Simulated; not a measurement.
# Mg6Cd18, r2SCAN: a self-consistent calculation at fixed positions

Program: an electronic-structure code (development build), plane waves with its own PAW datasets. The cell is a slab in vacuum. It was generated, and needn't be a real material.

## Input

Lengths are in Å, energies in eV and positions fractional. Keys for the starting density, mixing and convergence are left out.

```yaml
crystal:
  lattice:
    - [6.339429, 0.0, 0.0]
    - [-3.11682, -5.49379, 0.0]
    - [0.0, 0.0, 26.958661]
  atoms:
    - { symbol: Mg, position: [0.350207, 0.644988, 0.046347] }
    - { symbol: Mg, position: [0.341786, 0.690462, 0.233973] }
    - { symbol: Mg, position: [0.333058, 0.670048, 0.406542] }
    - { symbol: Mg, position: [0.602816, 0.348434, 0.146373] }
    - { symbol: Mg, position: [0.613432, 0.330791, 0.326072] }
    - { symbol: Mg, position: [0.67442, 0.360554, 0.518806] }
    - { symbol: Cd, position: [0.906299, 0.667282, 0.050322] }
    - { symbol: Cd, position: [0.868715, 0.664711, 0.224318] }
    - { symbol: Cd, position: [0.781941, 0.57725, 0.435172] }
    - { symbol: Cd, position: [0.616599, 0.720872, 0.13222] }
    - { symbol: Cd, position: [0.64203, 0.88538, 0.344871] }
    - { symbol: Cd, position: [0.617933, 0.760772, 0.53042] }
    - { symbol: Cd, position: [0.83759, 0.163412, 0.060271] }
    - { symbol: Cd, position: [0.884381, 0.261885, 0.241261] }
    - { symbol: Cd, position: [0.895584, 0.217588, 0.431751] }
    - { symbol: Cd, position: [0.04716, 0.345887, 0.152899] }
    - { symbol: Cd, position: [0.096485, 0.315776, 0.324135] }
    - { symbol: Cd, position: [0.142574, 0.38626, 0.519282] }
    - { symbol: Cd, position: [0.37566, 0.180548, 0.042116] }
    - { symbol: Cd, position: [0.340254, 0.184724, 0.250342] }
    - { symbol: Cd, position: [0.314388, 0.166824, 0.433167] }
    - { symbol: Cd, position: [0.183733, 0.868855, 0.147646] }
    - { symbol: Cd, position: [0.197945, 0.812831, 0.325688] }
    - { symbol: Cd, position: [0.164987, 0.812483, 0.548357] }
kpoints:
  mp_grid: { grid: [3, 4, 1], shift: [0.0, 0.0, 0.0] }
magnetization:
  spin_polarized: false
scf:
  occupations: { method: fermi_dirac, width: 0.018 }
  lower_state_search: "off"
hamiltonian:
  pseudopotentials: { kind: paw }
  xc: r2scan
basis:
  ecutwfc: 500
```

## Result

- Free energy: -160378.7071 eV per cell, -6682.4461 eV per atom (its zero depends on the PAW datasets)
- Energy extrapolated to zero smearing: -160378.7022 eV per cell
- Valence electrons: 420
- k-points at the start of the run: 7
- Spin: not polarised

Electrons near each atom are the smooth valence density's integral over a sphere (radii in Å: Mg 1.40, Cd 1.40). The spheres may overlap, only waves up to 11 Å⁻¹ are summed, and the values aren't ionic charges.

| Atom | Electrons |
|---|---|
| Mg 1 | 8.76 |
| Mg 2 | 8.85 |
| Mg 3 | 9.01 |
| Mg 4 | 9.07 |
| Mg 5 | 8.87 |
| Mg 6 | 8.90 |
| Cd 7 | 18.68 |
| Cd 8 | 18.84 |
| Cd 9 | 18.80 |
| Cd 10 | 18.85 |
| Cd 11 | 18.85 |
| Cd 12 | 18.69 |
| Cd 13 | 18.70 |
| Cd 14 | 18.97 |
| Cd 15 | 18.81 |
| Cd 16 | 18.85 |
| Cd 17 | 18.87 |
| Cd 18 | 18.76 |
| Cd 19 | 18.65 |
| Cd 20 | 18.82 |
| Cd 21 | 18.71 |
| Cd 22 | 18.77 |
| Cd 23 | 18.85 |
| Cd 24 | 18.64 |

Long-wave Fourier components of the smooth valence density, as its integral over the cell times exp(-iG·r), in electrons:

| h k l | d, Å | Re | Im |
|---|---|---|---|
| 0 0 1 | 26.959 | -50.5 | -223 |
| 0 0 2 | 13.479 | 41.1 | -31.5 |
| 0 0 3 | 8.986 | -40.9 | -41.3 |
| 0 0 4 | 6.740 | 27.1 | -49.3 |
| 1 0 0 | 5.514 | 32.5 | -8.68 |
| 0 1 0 | 5.494 | -19.9 | -7.65 |
| 1 -1 0 | 5.468 | -14.5 | -3.37 |
| 1 0 1 | 5.402 | -2.48 | -10.8 |
| 1 0 -1 | 5.402 | 2.44 | 32.8 |
| 0 0 5 | 5.392 | -20.5 | -7.68 |
| 0 1 1 | 5.383 | -8.12 | 5.37 |
| 0 1 -1 | 5.383 | 25.7 | -8.17 |
| 1 -1 1 | 5.359 | 1.17 | -7.43 |
| 1 -1 -1 | 5.359 | 3.20 | -31.6 |

This state isn't known to be the ground state.
